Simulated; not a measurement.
# Si2Dy2Cu2, r2SCAN +U: a self-consistent calculation at fixed positions

Program: an electronic-structure code (development build), plane waves with its own PAW datasets. The cell is a known structure type with other elements put in, at an estimated volume. It was generated, and needn't be a real material.

## Input

Lengths are in Å, energies in eV and positions fractional. Keys for the starting density, mixing and convergence are left out.

```yaml
crystal:
  lattice:
    - [4.22990245, 0.0, 0.0]
    - [-2.11495072, 3.66320404, 0.0]
    - [0.0, 0.0, 7.33837932]
  atoms:
    - { symbol: Si, position: [0.3333, 0.6667, 0.75] }
    - { symbol: Si, position: [0.6666, 0.3333, 0.25] }
    - { symbol: Dy, position: [0.0, 0.0, 0.0], spin: 5.0 }
    - { symbol: Dy, position: [0.0, 0.0, 0.5], spin: 5.0 }
    - { symbol: Cu, position: [0.3333, 0.6667, 0.25], spin: 1.0 }
    - { symbol: Cu, position: [0.6666, 0.3333, 0.75], spin: 1.0 }
kpoints:
  mp_grid: { grid: [5, 5, 3], shift: [0.0, 0.0, 0.0] }
magnetization:
  spin_polarized: true
scf:
  occupations: { method: gaussian, width: 0.2345 }
hamiltonian:
  pseudopotentials: { kind: paw }
  xc: r2scan
  hubbard:
    projectors: all-electron-ortho-atomic
    sites:
      - { species: Cu, l: d, u_eff: 3.34 }
      - { species: Dy, l: f, u_eff: 3.7 }
basis:
  ecutwfc: 500
```

## Result

- Free energy: -35779.7081 eV per cell, -5963.2847 eV per atom (its zero depends on the PAW datasets)
- Energy extrapolated to zero smearing: -35779.6912 eV per cell
- Valence electrons: 86
- k-points at the start of the run: 18
- Spin: collinear
- Total spin moment of the cell: about 10.2 μB

Electrons near each atom are the smooth valence density's integral over a sphere (radii in Å: Si 1.40, Dy 1.40, Cu 1.40). The spheres may overlap, only waves up to 11 Å⁻¹ are summed, and the values aren't ionic charges. The spin moments are the program's own, from other spheres that don't overlap.

| Atom | Electrons | Spin moment, μB |
|---|---|---|
| Si 1 | 3.47 | -0.04 |
| Si 2 | 3.47 | -0.04 |
| Dy 3 | 17.69 | 5.08 |
| Dy 4 | 17.69 | 5.08 |
| Cu 5 | 18.79 | 0.00 |
| Cu 6 | 18.79 | 0.00 |

Long-wave Fourier components of the smooth valence density, as its integral over the cell times exp(-iG·r), in electrons:

| h k l | d, Å | Re | Im |
|---|---|---|---|
| 0 0 2 | 3.669 | -6.79 | 0.00 |
| 0 1 0 | 3.663 | 10.7 | 0.00 |
| 1 0 0 | 3.663 | 10.7 | -0.01 |
| 1 -1 0 | 3.663 | 10.7 | -0.01 |
| 0 1 1 | 3.277 | 23.9 | 0.00 |
| 0 1 -1 | 3.277 | -23.9 | 0.00 |
| 1 0 1 | 3.277 | -23.9 | -0.01 |
| 1 0 -1 | 3.277 | 23.9 | 0.01 |
| 1 -1 1 | 3.277 | 23.9 | 0.01 |
| 1 -1 -1 | 3.277 | -23.9 | -0.01 |
| 0 1 2 | 2.592 | 36.4 | 0.00 |
| 0 1 -2 | 2.592 | 36.4 | 0.00 |
| 1 0 2 | 2.592 | 36.4 | 0.00 |
| 1 0 -2 | 2.592 | 36.4 | 0.00 |

This state isn't known to be the ground state. An open f shell has many self-consistent states, and a run often ends in a higher one.
